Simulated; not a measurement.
# AuZnCs2Cl6, a composed functional: a self-consistent calculation at fixed positions

Program: an electronic-structure code (development build), plane waves with its own PAW datasets. The cell is a known structure type with other elements put in, then strained and with its atoms displaced. It was generated, and needn't be a real material.

## Input

Lengths are in Å, energies in eV and positions fractional. Keys for the starting density, mixing and convergence are left out.

```yaml
crystal:
  lattice:
    - [-0.015607, 7.48918, -0.020162]
    - [7.554706, -0.015607, 0.01336]
    - [3.759584, 3.751826, -5.501999]
  atoms:
    - { symbol: Au, position: [0.011134, 0.986828, 0.997695] }
    - { symbol: Zn, position: [0.506166, 0.477359, 0.015443] }
    - { symbol: Cs, position: [0.762681, 0.259364, 0.476985] }
    - { symbol: Cs, position: [0.231138, 0.713726, 0.51762] }
    - { symbol: Cl, position: [0.305708, 0.285192, 0.406658] }
    - { symbol: Cl, position: [0.682678, 0.685089, 0.600766] }
    - { symbol: Cl, position: [0.207146, 0.213907, 0.987577] }
    - { symbol: Cl, position: [0.241258, 0.784737, 0.993573] }
    - { symbol: Cl, position: [0.780488, 0.774927, 0.983835] }
    - { symbol: Cl, position: [0.75099, 0.198882, 0.043319] }
kpoints:
  mp_grid: { grid: [3, 3, 4], shift: [0.0, 0.0, 0.5] }
magnetization:
  spin_polarized: false
scf:
  occupations: { method: fermi_dirac }
  lower_state_search: "off"
hamiltonian:
  pseudopotentials: { kind: paw }
  xc: { exchange: { pbe: 0.89, slater: 0.11 }, correlation: pbe }
basis:
  ecutwfc: 420
```

## Result

- Free energy: -34159.4750 eV per cell, -3415.9475 eV per atom (its zero depends on the PAW datasets)
- Energy extrapolated to zero smearing: -34159.4184 eV per cell
- Valence electrons: 91
- k-points at the start of the run: 18
- Spin: not polarised

Electrons near each atom are the smooth valence density's integral over a sphere (radii in Å: Au 1.40, Zn 1.40, Cs 1.40, Cl 1.28). The spheres may overlap, only waves up to 11 Å⁻¹ are summed, and the values aren't ionic charges.

| Atom | Electrons |
|---|---|
| Au 1 | 17.98 |
| Zn 2 | 11.15 |
| Cs 3 | 6.67 |
| Cs 4 | 6.67 |
| Cl 5 | 6.23 |
| Cl 6 | 6.18 |
| Cl 7 | 6.33 |
| Cl 8 | 6.25 |
| Cl 9 | 6.21 |
| Cl 10 | 6.18 |

Long-wave Fourier components of the smooth valence density, as its integral over the cell times exp(-iG·r), in electrons:

| h k l | d, Å | Re | Im |
|---|---|---|---|
| 0 1 0 | 6.237 | 5.96 | -0.38 |
| 0 1 1 | 6.216 | 6.14 | 1.07 |
| 1 0 1 | 6.206 | 8.61 | 0.64 |
| 1 0 0 | 6.175 | 5.83 | -0.72 |
| 0 0 1 | 5.498 | 27.6 | -1.04 |
| 1 -1 0 | 5.330 | 25.6 | -3.81 |
| 1 1 1 | 5.308 | 26.6 | -1.90 |
| 1 -1 1 | 3.839 | 24.3 | -2.20 |
| 1 1 2 | 3.821 | 24.6 | -3.30 |
| 1 1 0 | 3.816 | 25.0 | 1.17 |
| 1 -1 -1 | 3.815 | 24.4 | -5.17 |
| 0 2 1 | 3.777 | 23.1 | 6.01 |
| 2 0 1 | 3.744 | 23.2 | -3.18 |
| 0 1 -1 | 3.303 | 17.2 | 0.10 |

This state isn't known to be the ground state.
